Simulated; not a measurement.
# INb, PBEsol with spin-orbit coupling: a self-consistent calculation at fixed positions

Program: an electronic-structure code (development build), plane waves with its own PAW datasets. The cell is a known structure type with other elements put in, at an estimated volume. It was generated, and needn't be a real material.

## Input

Lengths are in Å, energies in eV and positions fractional. Keys for the starting density, mixing and convergence are left out.

```yaml
crystal:
  lattice:
    - [3.68283371, 0.0, 0.0]
    - [0.0, 3.68283371, 0.0]
    - [0.0, 0.0, 4.33881884]
  atoms:
    - { symbol: I, position: [0.0, 0.0, 0.0] }
    - { symbol: Nb, position: [0.5, 0.5, 0.5], spin: 1, spin_axis: [0.10313, -0.97039, -0.21844] }
kpoints:
  mp_grid: { grid: [5, 5, 4], shift: [0.5, 0.5, 0.5] }
magnetization:
  noncollinear: true
  spin_orbit: true
scf:
  occupations: { method: fermi_dirac }
hamiltonian:
  pseudopotentials: { kind: paw_fr }
  xc: pbesol
basis:
  ecutwfc: 420
```

## Result

- Free energy: -11929.1182 eV per cell, -5964.5591 eV per atom (its zero depends on the PAW datasets)
- Energy extrapolated to zero smearing: -11929.0761 eV per cell
- Valence electrons: 30
- k-points at the start of the run: 50
- Spin: spinor wavefunctions
- Total spin moment of the cell: about (0.2, -2.2, 0.0) μB

Electrons near each atom are the smooth valence density's integral over a sphere (radii in Å: I 1.40, Nb 1.40). The spheres may overlap, only waves up to 11 Å⁻¹ are summed, and the values aren't ionic charges. The spin moments are the program's own, under a smooth weight round each atom that overlaps its neighbours', so an atom can show some of a neighbour's spin and they needn't add up to the total.

| Atom | Electrons | Spin moment (x, y, z), μB |
|---|---|---|
| I 1 | 14.99 | 0.00, 0.01, 0.00 |
| Nb 2 | 10.94 | 0.13, -1.23, 0.00 |

Long-wave Fourier components of the smooth valence density, as its integral over the cell times exp(-iG·r), in electrons:

| h k l | d, Å | Re | Im |
|---|---|---|---|
| 0 0 1 | 4.339 | 3.66 | 0.00 |
| 0 1 0 | 3.683 | 3.58 | 0.00 |
| 1 0 0 | 3.683 | 3.58 | 0.00 |
| 0 1 1 | 2.808 | 15.7 | 0.00 |
| 0 1 -1 | 2.808 | 15.7 | 0.00 |
| 1 0 1 | 2.808 | 15.7 | 0.00 |
| 1 0 -1 | 2.808 | 15.7 | 0.00 |
| 1 1 0 | 2.604 | 14.4 | 0.00 |
| 1 -1 0 | 2.604 | 14.4 | 0.00 |
| 1 1 1 | 2.233 | 2.89 | 0.00 |
| 1 1 -1 | 2.233 | 2.89 | 0.00 |
| 1 -1 1 | 2.233 | 2.89 | 0.00 |
| 1 -1 -1 | 2.233 | 2.89 | 0.00 |
| 0 0 2 | 2.169 | 11.7 | 0.00 |

This state isn't known to be the ground state.
